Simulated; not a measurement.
# Sn2NO3Al, a composed functional: a self-consistent calculation at fixed positions

Program: an electronic-structure code (development build), plane waves with its own PAW datasets. The cell is a known structure type with other elements put in, at an estimated volume. It was generated, and needn't be a real material.

## Input

Lengths are in Å, energies in eV and positions fractional. Keys for the starting density, mixing and convergence are left out.

```yaml
crystal:
  lattice:
    - [0.0, 3.610347, 0.0]
    - [3.610347, 0.0, 0.0]
    - [1.805173, 1.805173, -6.105653]
  atoms:
    - { symbol: Sn, position: [0.6517, 0.6517, 0.6966] }
    - { symbol: "N", position: [0.17, 0.17, 0.66] }
    - { symbol: O, position: [0.5086, 0.0086, 0.9828] }
    - { symbol: O, position: [0.0086, 0.5086, 0.9828] }
    - { symbol: Al, position: [0.0, 0.0, 0.0] }
    - { symbol: O, position: [0.8335, 0.8335, 0.333] }
    - { symbol: Sn, position: [0.3649, 0.3649, 0.2702] }
kpoints:
  mp_grid: { grid: [5, 5, 3], shift: [0.5, 0.5, 0.0] }
magnetization:
  spin_polarized: false
scf:
  occupations: { method: fermi_dirac }
  lower_state_search: "off"
hamiltonian:
  pseudopotentials: { kind: paw }
  xc: { exchange: rpbe, correlation: lyp }
basis:
  ecutwfc: 420
```

## Result

- Free energy: -14694.1609 eV per cell, -2099.1658 eV per atom (its zero depends on the PAW datasets)
- Energy extrapolated to zero smearing: -14694.1342 eV per cell
- Valence electrons: 54
- k-points at the start of the run: 24
- Spin: not polarised

Electrons near each atom are the smooth valence density's integral over a sphere (radii in Å: Sn 1.40, N 1.02, O 0.95, Al 1.40). The spheres may overlap, only waves up to 11 Å⁻¹ are summed, and the values aren't ionic charges.

| Atom | Electrons |
|---|---|
| Sn 1 | 12.04 |
| N 2 | 4.72 |
| O 3 | 5.88 |
| O 4 | 5.88 |
| Al 5 | 4.43 |
| O 6 | 5.68 |
| Sn 7 | 12.08 |

Long-wave Fourier components of the smooth valence density, as its integral over the cell times exp(-iG·r), in electrons:

| h k l | d, Å | Re | Im |
|---|---|---|---|
| 0 0 1 | 6.106 | 2.50 | -0.32 |
| 0 1 0 | 3.462 | -6.11 | 1.40 |
| 0 1 1 | 3.462 | -6.11 | -1.40 |
| 1 0 0 | 3.462 | -6.11 | 1.40 |
| 1 0 1 | 3.462 | -6.11 | -1.40 |
| 0 0 2 | 3.053 | -8.69 | -0.32 |
| 0 1 2 | 2.701 | 6.16 | 1.90 |
| 0 1 -1 | 2.701 | 6.16 | -1.90 |
| 1 0 2 | 2.701 | 6.16 | 1.90 |
| 1 0 -1 | 2.701 | 6.16 | -1.90 |
| 1 1 1 | 2.553 | 13.1 | 0.00 |
| 1 -1 0 | 2.553 | 13.1 | 0.00 |
| 1 1 0 | 2.355 | -13.6 | 2.09 |
| 1 1 2 | 2.355 | -13.6 | -2.09 |

This state isn't known to be the ground state.
